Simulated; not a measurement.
# Al10PtMo, r2SCAN: a self-consistent calculation at fixed positions

Program: an electronic-structure code (development build), plane waves with its own PAW datasets. The cell is a crystal's, with a point defect. It was generated, and needn't be a real material.

## Input

Lengths are in Å, energies in eV and positions fractional. Keys for the starting density, mixing and convergence are left out.

```yaml
crystal:
  lattice:
    - [4.914268, -0.032623, 0.035852]
    - [-2.485387, 4.284296, 0.041902]
    - [0.064668, 0.124609, 8.851127]
  atoms:
    - { symbol: Al, position: [0.365392, 0.391698, 0.226851] }
    - { symbol: Al, position: [0.019613, 0.326374, 0.808926] }
    - { symbol: Al, position: [0.761558, 0.153309, 0.252887] }
    - { symbol: Al, position: [0.662173, 0.646258, 0.746239] }
    - { symbol: Al, position: [0.964605, 0.625554, 0.232977] }
    - { symbol: Al, position: [0.425279, 0.104136, 0.76423] }
    - { symbol: Al, position: [0.053824, 0.925101, 0.975356] }
    - { symbol: Al, position: [0.015923, 0.023564, 0.541657] }
    - { symbol: Pt, position: [0.306389, 0.642527, 0.532799] }
    - { symbol: Mo, position: [0.618977, 0.353515, 0.997131] }
    - { symbol: Al, position: [0.373811, 0.759344, 0.029017] }
    - { symbol: Al, position: [0.654262, 0.300192, 0.465272] }
kpoints:
  mp_grid: { grid: [4, 4, 2], shift: [0.5, 0.0, 0.0] }
magnetization:
  spin_polarized: false
scf:
  occupations: { method: fermi_dirac }
  lower_state_search: "off"
hamiltonian:
  pseudopotentials: { kind: paw }
  xc: r2scan
basis:
  ecutwfc: 500
```

## Result

- Free energy: -22904.1349 eV per cell, -1908.6779 eV per atom (its zero depends on the PAW datasets)
- Energy extrapolated to zero smearing: -22904.0503 eV per cell
- Valence electrons: 62
- k-points at the start of the run: 16
- Spin: not polarised

Electrons near each atom are the smooth valence density's integral over a sphere (radii in Å: Al 1.40, Pt 1.40, Mo 1.40). The spheres may overlap, only waves up to 11 Å⁻¹ are summed, and the values aren't ionic charges.

| Atom | Electrons |
|---|---|
| Al 1 | 2.42 |
| Al 2 | 2.27 |
| Al 3 | 2.67 |
| Al 4 | 2.46 |
| Al 5 | 2.65 |
| Al 6 | 2.64 |
| Al 7 | 2.75 |
| Al 8 | 2.11 |
| Pt 9 | 16.96 |
| Mo 10 | 13.21 |
| Al 11 | 2.58 |
| Al 12 | 2.36 |

Long-wave Fourier components of the smooth valence density, as its integral over the cell times exp(-iG·r), in electrons:

| h k l | d, Å | Re | Im |
|---|---|---|---|
| 0 0 1 | 8.848 | -1.75 | 3.56 |
| 0 0 2 | 4.424 | 20.6 | -5.00 |
| 1 -1 0 | 4.283 | -8.00 | 0.29 |
| 0 1 0 | 4.266 | -14.5 | 1.03 |
| 1 0 0 | 4.233 | -11.5 | -5.42 |
| 0 1 1 | 3.886 | 0.00 | -15.9 |
| 1 0 1 | 3.859 | 0.29 | 15.1 |
| 1 -1 -1 | 3.857 | 7.10 | -20.0 |
| 1 -1 1 | 3.853 | 3.20 | -19.8 |
| 0 1 -1 | 3.801 | 4.40 | -14.9 |
| 1 0 -1 | 3.779 | -5.23 | 17.7 |
| 0 1 2 | 3.115 | -5.14 | 5.40 |
| 1 0 2 | 3.100 | -13.9 | -3.45 |
| 1 -1 -2 | 3.079 | -10.2 | -1.19 |

This state isn't known to be the ground state.
